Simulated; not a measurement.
# Ni2Sb2Eu, r2SCAN: a self-consistent calculation at fixed positions

Program: an electronic-structure code (development build), plane waves with its own PAW datasets. The cell is a known structure type with other elements put in, at an estimated volume. It was generated, and needn't be a real material.

## Input

Lengths are in Å, energies in eV and positions fractional. Keys for the starting density, mixing and convergence are left out.

```yaml
crystal:
  lattice:
    - [4.58918394, 0.0, 0.0]
    - [-2.29459197, 3.97434993, 0.0]
    - [0.0, 0.0, 7.549916]
  atoms:
    - { symbol: Ni, position: [0.3333, 0.6667, 0.6308], spin: 2.0 }
    - { symbol: Ni, position: [0.6667, 0.3333, 0.3692], spin: 2.0 }
    - { symbol: Sb, position: [0.6667, 0.3333, 0.7471] }
    - { symbol: Sb, position: [0.3333, 0.6667, 0.2529] }
    - { symbol: Eu, position: [0.0, 0.0, 0.0], spin: 7.0 }
kpoints:
  mp_grid: { grid: [5, 5, 3], shift: [0.0, 0.0, 0.0] }
magnetization:
  spin_polarized: true
scf:
  occupations: { method: fermi_dirac, width: 0.0353 }
hamiltonian:
  pseudopotentials: { kind: paw }
  xc: r2scan
basis:
  ecutwfc: 500
```

## Result

- Free energy: -33469.6547 eV per cell, -6693.9309 eV per atom (its zero depends on the PAW datasets)
- Energy extrapolated to zero smearing: -33469.6451 eV per cell
- Valence electrons: 83
- k-points at the start of the run: 24
- Spin: collinear
- Total spin moment of the cell: about 8.9 μB

Electrons near each atom are the smooth valence density's integral over a sphere (radii in Å: Ni 1.38, Sb 1.40, Eu 1.40). The spheres may overlap, only waves up to 11 Å⁻¹ are summed, and the values aren't ionic charges. The spin moments are the program's own, from other spheres that don't overlap.

| Atom | Electrons | Spin moment, μB |
|---|---|---|
| Ni 1 | 17.10 | 0.84 |
| Ni 2 | 17.10 | 0.84 |
| Sb 3 | 13.12 | 0.04 |
| Sb 4 | 13.12 | 0.04 |
| Eu 5 | 14.79 | 6.84 |

Long-wave Fourier components of the smooth valence density, as the integral over the cell of the density times exp(-iG·r), in electrons:

| h k l | d, Å | Re | Im |
|---|---|---|---|
| 0 0 1 | 7.550 | -8.66 | 0.00 |
| 0 1 0 | 3.974 | -14.1 | 0.00 |
| 1 0 0 | 3.974 | -14.1 | 0.00 |
| 1 -1 0 | 3.974 | -14.1 | 0.00 |
| 0 0 2 | 3.775 | -11.7 | 0.00 |
| 0 1 1 | 3.517 | 19.9 | 0.00 |
| 0 1 -1 | 3.517 | 22.1 | 0.00 |
| 1 0 1 | 3.517 | 22.1 | 0.00 |
| 1 0 -1 | 3.517 | 19.9 | 0.00 |
| 1 -1 1 | 3.517 | 19.9 | 0.00 |
| 1 -1 -1 | 3.517 | 22.1 | 0.00 |
| 0 1 2 | 2.737 | 40.0 | 0.00 |
| 0 1 -2 | 2.737 | -3.79 | 0.00 |
| 1 0 2 | 2.737 | -3.79 | 0.00 |

This state isn't known to be the ground state.
